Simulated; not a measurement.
# Ca2O4H4, BLYP: a self-consistent calculation at fixed positions

Program: an electronic-structure code (development build), plane waves with its own PAW datasets. The cell is a known structure type with other elements put in, at an estimated volume, with no exact symmetry. It was generated, and needn't be a real material.

## Input

Lengths are in Å, energies in eV and positions fractional. Keys for the starting density, mixing and convergence are left out.

```yaml
crystal:
  lattice:
    - [0.04497665, 6.43895388, -0.04683623]
    - [-3.67615105, -0.02597277, 0.00427502]
    - [-0.00584108, -0.03694428, 5.00036844]
  atoms:
    - { symbol: Ca, position: [0.99695, 0.998679, 0.004482] }
    - { symbol: Ca, position: [0.500164, 0.502589, 0.998093] }
    - { symbol: O, position: [0.332239, 0.005103, 0.747067] }
    - { symbol: O, position: [0.836386, 0.499844, 0.748658] }
    - { symbol: O, position: [0.167342, 0.497565, 0.257382] }
    - { symbol: O, position: [0.668706, 0.00427, 0.255236] }
    - { symbol: H, position: [0.335738, 0.998162, 0.55146] }
    - { symbol: H, position: [0.829779, 0.497402, 0.549863] }
    - { symbol: H, position: [0.167015, 0.499617, 0.449163] }
    - { symbol: H, position: [0.66569, 0.994749, 0.446866] }
kpoints:
  mp_grid: { grid: [3, 5, 4], shift: [0.5, 0.5, 0.5] }
magnetization:
  spin_polarized: false
scf:
  occupations: { method: cold, width: 0.0116 }
  lower_state_search: "off"
hamiltonian:
  pseudopotentials: { kind: paw }
  xc: blyp
basis:
  ecutwfc: 420
```

## Result

- Free energy: -5995.4997 eV per cell, -599.5500 eV per atom (its zero depends on the PAW datasets)
- Energy extrapolated to zero smearing: -5995.4997 eV per cell
- Valence electrons: 48
- k-points at the start of the run: 30
- Spin: not polarised

Electrons near each atom are the smooth valence density's integral over a sphere (radii in Å: Ca 1.40, O 0.95, H 0.66). The spheres may overlap, only waves up to 11 Å⁻¹ are summed, and the values aren't ionic charges.

| Atom | Electrons |
|---|---|
| Ca 1 | 8.42 |
| Ca 2 | 8.41 |
| O 3 | 5.81 |
| O 4 | 5.80 |
| O 5 | 5.83 |
| O 6 | 5.83 |
| H 7 | 1.02 |
| H 8 | 0.99 |
| H 9 | 1.08 |
| H 10 | 1.08 |

Long-wave Fourier components of the smooth valence density, as its integral over the cell times exp(-iG·r), in electrons:

| h k l | d, Å | Re | Im |
|---|---|---|---|
| 1 0 0 | 6.438 | 0.15 | 0.12 |
| 0 0 1 | 5.000 | 11.9 | -0.13 |
| 1 0 -1 | 3.977 | -0.10 | 0.44 |
| 1 0 1 | 3.921 | 0.10 | 0.04 |
| 0 1 0 | 3.676 | 0.00 | -0.21 |
| 2 0 0 | 3.219 | 1.23 | 0.34 |
| 1 -1 0 | 3.212 | 1.37 | 0.15 |
| 1 1 0 | 3.173 | 1.18 | 0.22 |
| 0 1 1 | 2.965 | -0.02 | -0.08 |
| 0 1 -1 | 2.959 | 0.05 | 0.37 |
| 2 0 -1 | 2.725 | 26.9 | 0.24 |
| 1 -1 -1 | 2.714 | -3.90 | -0.03 |
| 1 -1 1 | 2.691 | 26.6 | -0.10 |
| 2 0 1 | 2.689 | -3.78 | 0.52 |

This state isn't known to be the ground state.
